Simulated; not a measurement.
# LuB2Co3, PBE0: a self-consistent calculation at fixed positions

Program: an electronic-structure code (development build), plane waves with its own PAW datasets. The cell is a known structure type with other elements put in, at an estimated volume. It was generated, and needn't be a real material.

## Input

Lengths are in Å, energies in eV and positions fractional. Keys for the starting density, mixing and convergence are left out.

```yaml
crystal:
  lattice:
    - [2.455452, 4.252966, 0.0]
    - [-2.455452, 4.252966, 0.0]
    - [0.0, 0.0, 2.970551]
  atoms:
    - { symbol: Lu, position: [0.0, 0.0, 0.0] }
    - { symbol: B, position: [0.3333, 0.3334, 0.0] }
    - { symbol: B, position: [0.6666, 0.6667, 0.0] }
    - { symbol: Co, position: [0.5, 0.5, 0.5] }
    - { symbol: Co, position: [0.5, 0.0, 0.5] }
    - { symbol: Co, position: [0.0, 0.5, 0.5] }
kpoints:
  mp_grid: { grid: [3, 3, 4], shift: [0, 0, 0] }
magnetization:
  spin_polarized: false
scf:
  occupations: { method: fermi_dirac }
hamiltonian:
  pseudopotentials: { kind: paw }
  xc: pbe0
basis:
  ecutwfc: 420
```

## Result

The hybrid ran on the mesh above. Its free energy and density were then corrected to a 4×4×6 mesh, by adding the change that a PBE run showed between the two meshes.

- Free energy: -30416.2492 eV per cell, -5069.3749 eV per atom (its zero depends on the PAW datasets)
- Valence electrons: 82
- k-points at the start of the run: 12
- Spin: not polarised

Electrons near each atom are the smooth valence density's integral over a sphere (radii in Å: Lu 1.40, B 1.15, Co 1.39). The spheres may overlap, only waves up to 11 Å⁻¹ are summed, and the values aren't ionic charges.

| Atom | Electrons |
|---|---|
| Lu 1 | 22.92 |
| B 2 | 3.15 |
| B 3 | 3.15 |
| Co 4 | 17.61 |
| Co 5 | 17.60 |
| Co 6 | 17.60 |

Long-wave Fourier components of the smooth valence density, as its integral over the cell times exp(-iG·r), in electrons:

| h k l | d, Å | Re | Im |
|---|---|---|---|
| 0 1 0 | 4.253 | 3.71 | 0.00 |
| 1 0 0 | 4.253 | 3.71 | 0.00 |
| 1 1 0 | 4.253 | 3.73 | 0.00 |
| 0 0 1 | 2.971 | -18.0 | 0.00 |
| 1 -1 0 | 2.455 | 5.55 | 0.00 |
| 1 2 0 | 2.455 | 5.53 | 0.00 |
| 2 1 0 | 2.455 | 5.53 | 0.00 |
| 0 1 1 | 2.435 | 25.2 | 0.00 |
| 0 1 -1 | 2.435 | 25.2 | 0.00 |
| 1 0 1 | 2.435 | 25.2 | 0.00 |
| 1 0 -1 | 2.435 | 25.2 | 0.00 |
| 1 1 1 | 2.435 | 25.2 | 0.00 |
| 1 1 -1 | 2.435 | 25.2 | 0.00 |
| 0 2 0 | 2.127 | 42.7 | 0.00 |

This state isn't known to be the ground state.
